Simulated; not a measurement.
# SiCs2F6, r2SCAN: a self-consistent calculation at fixed positions

Program: an electronic-structure code (development build), plane waves with its own PAW datasets. The cell is strained, with displaced atoms. It was generated, and needn't be a real material.

## Input

Lengths are in Å, energies in eV and positions fractional. Keys for the starting density, mixing and convergence are left out.

```yaml
crystal:
  lattice:
    - [-0.000809, 4.377157, 4.375456]
    - [4.370918, 7.7e-05, 4.37457]
    - [4.367636, 4.372989, 0.003359]
  atoms:
    - { symbol: Si, position: [0.002565, 0.002, 0.99881] }
    - { symbol: Cs, position: [0.239705, 0.262869, 0.252172] }
    - { symbol: Cs, position: [0.754217, 0.766197, 0.742231] }
    - { symbol: F, position: [0.789496, 0.220504, 0.202898] }
    - { symbol: F, position: [0.210635, 0.785612, 0.209876] }
    - { symbol: F, position: [0.20396, 0.799292, 0.786762] }
    - { symbol: F, position: [0.79601, 0.207876, 0.792847] }
    - { symbol: F, position: [0.214166, 0.212215, 0.792656] }
    - { symbol: F, position: [0.78374, 0.795977, 0.206214] }
kpoints:
  mp_grid: { grid: [4, 4, 4], shift: [0.0, 0.0, 0.5] }
magnetization:
  spin_polarized: false
scf:
  occupations: { method: fermi_dirac }
  lower_state_search: "off"
hamiltonian:
  pseudopotentials: { kind: paw }
  xc: r2scan
basis:
  ecutwfc: 500
```

## Result

- Free energy: -16881.6037 eV per cell, -1875.7337 eV per atom (its zero depends on the PAW datasets)
- Energy extrapolated to zero smearing: -16881.6037 eV per cell
- Valence electrons: 64
- k-points at the start of the run: 32
- Spin: not polarised

Electrons near each atom are the smooth valence density's integral over a sphere (radii in Å: Si 1.40, Cs 1.40, F 0.96). The spheres may overlap, only waves up to 11 Å⁻¹ are summed, and the values aren't ionic charges.

| Atom | Electrons |
|---|---|
| Si 1 | 5.14 |
| Cs 2 | 6.70 |
| Cs 3 | 6.70 |
| F 4 | 6.74 |
| F 5 | 6.74 |
| F 6 | 6.75 |
| F 7 | 6.76 |
| F 8 | 6.74 |
| F 9 | 6.74 |

Long-wave Fourier components of the smooth valence density, as the integral over the cell of the density times exp(-iG·r), in electrons:

| h k l | d, Å | Re | Im |
|---|---|---|---|
| 1 0 0 | 5.051 | 12.4 | 0.01 |
| 1 1 1 | 5.050 | 11.3 | -0.13 |
| 0 1 0 | 5.050 | 11.9 | -0.27 |
| 0 0 1 | 5.045 | 12.0 | 0.10 |
| 1 0 1 | 4.375 | 5.80 | 0.73 |
| 1 1 0 | 4.373 | 5.54 | 0.37 |
| 0 1 1 | 4.370 | 5.73 | 0.94 |
| 2 1 1 | 3.095 | -1.32 | 0.26 |
| 1 -1 0 | 3.093 | -1.10 | 0.66 |
| 1 2 1 | 3.092 | -1.50 | 0.29 |
| 0 1 -1 | 3.091 | -1.12 | -1.77 |
| 1 1 2 | 3.090 | -0.99 | -0.43 |
| 1 0 -1 | 3.090 | -1.15 | -0.07 |
| 2 0 1 | 2.639 | -2.66 | 0.58 |

This state isn't known to be the ground state.
